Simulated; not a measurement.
# O2Li5SCu, PBE +U: a self-consistent calculation at fixed positions

Program: an electronic-structure code (development build), plane waves with its own PAW datasets. The cell is a known structure type with other elements put in, at an estimated volume. It was generated, and needn't be a real material.

## Input

Lengths are in Å, energies in eV and positions fractional. Keys for the starting density, mixing and convergence are left out.

```yaml
crystal:
  lattice:
    - [4.08826086, 0.0, 0.0]
    - [0.0, 4.08826086, 0.0]
    - [0.0, 0.0, 7.26428164]
  atoms:
    - { symbol: O, position: [0.0, 0.0, 0.2191] }
    - { symbol: O, position: [0.0, 0.0, 0.7809] }
    - { symbol: Li, position: [0.0, 0.5, 0.2575] }
    - { symbol: Li, position: [0.5, 0.0, 0.2575] }
    - { symbol: Li, position: [0.0, 0.5, 0.7425] }
    - { symbol: Li, position: [0.5, 0.0, 0.7425] }
    - { symbol: S, position: [0.5, 0.5, 0.5] }
    - { symbol: Li, position: [0.0, 0.0, 0.5] }
    - { symbol: Cu, position: [0.0, 0.0, 0.0], spin: 1.0 }
kpoints:
  mp_grid: { grid: [5, 5, 3], shift: [0.5, 0.5, 0.5] }
magnetization:
  spin_polarized: true
scf:
  occupations: { method: fermi_dirac, width: 0.0891 }
  lower_state_search: "off"
hamiltonian:
  pseudopotentials: { kind: paw }
  xc: pbe
  hubbard:
    projectors: all-electron-ortho-atomic
    sites: [{ species: Cu, l: d, u_eff: 2.6 }]
basis:
  ecutwfc: 420
```

## Result

- Free energy: -9691.5514 eV per cell, -1076.8390 eV per atom (its zero depends on the PAW datasets)
- Energy extrapolated to zero smearing: -9691.5514 eV per cell
- Valence electrons: 52
- k-points at the start of the run: 12
- Spin: collinear, with every site's spin moment under 0.01 μB

Electrons near each atom are the smooth valence density's integral over a sphere (radii in Å: O 0.95, Li 1.40, S 1.32, Cu 1.40). The spheres may overlap, only waves up to 11 Å⁻¹ are summed, and the values aren't ionic charges.

| Atom | Electrons |
|---|---|
| O 1 | 5.88 |
| O 2 | 5.88 |
| Li 3 | 2.93 |
| Li 4 | 2.93 |
| Li 5 | 2.93 |
| Li 6 | 2.93 |
| S 7 | 5.30 |
| Li 8 | 2.96 |
| Cu 9 | 20.78 |

Eigenvalues of the Hubbard occupation matrices (spin up; spin down):

- Cu 9 3d: 0.80 0.99 0.99 1.00 1.00; 0.80 0.99 0.99 1.00 1.00

Long-wave Fourier components of the smooth valence density, as its integral over the cell times exp(-iG·r), in electrons:

| h k l | d, Å | Re | Im |
|---|---|---|---|
| 0 0 1 | 7.264 | 11.7 | 0.00 |
| 0 1 0 | 4.088 | 25.0 | 0.00 |
| 1 0 0 | 4.088 | 25.0 | 0.00 |
| 0 0 2 | 3.632 | 3.74 | 0.00 |
| 0 1 1 | 3.563 | 19.0 | 0.00 |
| 0 1 -1 | 3.563 | 19.0 | 0.00 |
| 1 0 1 | 3.563 | 19.0 | 0.00 |
| 1 0 -1 | 3.563 | 19.0 | 0.00 |
| 1 1 0 | 2.891 | 20.1 | 0.00 |
| 1 -1 0 | 2.891 | 20.1 | 0.00 |
| 0 1 2 | 2.715 | 5.52 | 0.00 |
| 0 1 -2 | 2.715 | 5.52 | 0.00 |
| 1 0 2 | 2.715 | 5.52 | 0.00 |
| 1 0 -2 | 2.715 | 5.52 | 0.00 |

This state isn't known to be the ground state.
